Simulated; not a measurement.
# N6Th3Li6, PBE: a self-consistent calculation at fixed positions

Program: an electronic-structure code (development build), plane waves with its own PAW datasets. The cell is strained, with displaced atoms. It was generated, and needn't be a real material.

## Input

Lengths are in Å, energies in eV and positions fractional. Keys for the starting density, mixing and convergence are left out.

```yaml
crystal:
  lattice:
    - [3.238425, 5.635005, -0.006416]
    - [-3.214136, 5.620981, -0.013014]
    - [0.005721, -0.009726, 5.625689]
  atoms:
    - { symbol: "N", position: [0.34883, 0.672906, 0.261131] }
    - { symbol: "N", position: [0.984947, 0.339204, 0.262233] }
    - { symbol: "N", position: [0.684453, 0.979507, 0.272497] }
    - { symbol: "N", position: [0.650424, 0.332062, 0.724036] }
    - { symbol: "N", position: [0.011135, 0.654154, 0.721853] }
    - { symbol: "N", position: [0.31836, 0.017795, 0.74058] }
    - { symbol: Th, position: [0.99312, 0.999879, 0.995771] }
    - { symbol: Th, position: [0.345943, 0.334405, 0.011078] }
    - { symbol: Th, position: [0.657096, 0.670178, 0.99271] }
    - { symbol: Li, position: [0.335314, 0.68439, 0.626115] }
    - { symbol: Li, position: [0.970992, 0.337519, 0.641358] }
    - { symbol: Li, position: [0.693337, 0.951734, 0.639425] }
    - { symbol: Li, position: [0.64948, 0.325904, 0.372109] }
    - { symbol: Li, position: [0.025873, 0.651027, 0.364459] }
    - { symbol: Li, position: [0.313589, 0.040375, 0.380225] }
kpoints:
  mp_grid: { grid: [3, 3, 3], shift: [0.0, 0.0, 0.0] }
magnetization:
  spin_polarized: false
scf:
  occupations: { method: fermi_dirac }
  lower_state_search: "off"
hamiltonian:
  pseudopotentials: { kind: paw }
  xc: pbe
basis:
  ecutwfc: 420
```

## Result

- Free energy: -43245.0899 eV per cell, -2883.0060 eV per atom (its zero depends on the PAW datasets)
- Energy extrapolated to zero smearing: -43245.0897 eV per cell
- Valence electrons: 84
- k-points at the start of the run: 14
- Spin: not polarised

Electrons near each atom are the smooth valence density's integral over a sphere (radii in Å: N 1.02, Th 1.40, Li 1.40). The spheres may overlap, only waves up to 11 Å⁻¹ are summed, and the values aren't ionic charges.

| Atom | Electrons |
|---|---|
| N 1 | 4.73 |
| N 2 | 4.69 |
| N 3 | 4.71 |
| N 4 | 4.72 |
| N 5 | 4.70 |
| N 6 | 4.72 |
| Th 7 | 8.56 |
| Th 8 | 8.56 |
| Th 9 | 8.57 |
| Li 10 | 3.24 |
| Li 11 | 3.22 |
| Li 12 | 3.30 |
| Li 13 | 3.33 |
| Li 14 | 3.28 |
| Li 15 | 3.20 |

Long-wave Fourier components of the smooth valence density, as its integral over the cell times exp(-iG·r), in electrons:

| h k l | d, Å | Re | Im |
|---|---|---|---|
| 1 1 0 | 5.628 | 0.78 | 0.24 |
| 0 0 1 | 5.626 | 11.7 | 0.21 |
| 1 0 0 | 5.608 | -0.59 | 0.56 |
| 0 1 0 | 5.588 | -0.34 | 0.26 |
| 1 1 -1 | 3.986 | 0.22 | -0.12 |
| 1 0 1 | 3.972 | -0.76 | 0.26 |
| 1 1 1 | 3.972 | 0.96 | -0.28 |
| 1 0 -1 | 3.972 | -0.96 | -0.35 |
| 0 1 -1 | 3.971 | 0.46 | -0.41 |
| 0 1 1 | 3.958 | 0.17 | 0.37 |
| 2 1 0 | 3.250 | -4.77 | -0.12 |
| 1 2 0 | 3.237 | -4.11 | -0.55 |
| 1 -1 0 | 3.226 | -1.99 | 0.17 |
| 2 1 -1 | 2.816 | 24.2 | -0.32 |

This state isn't known to be the ground state.
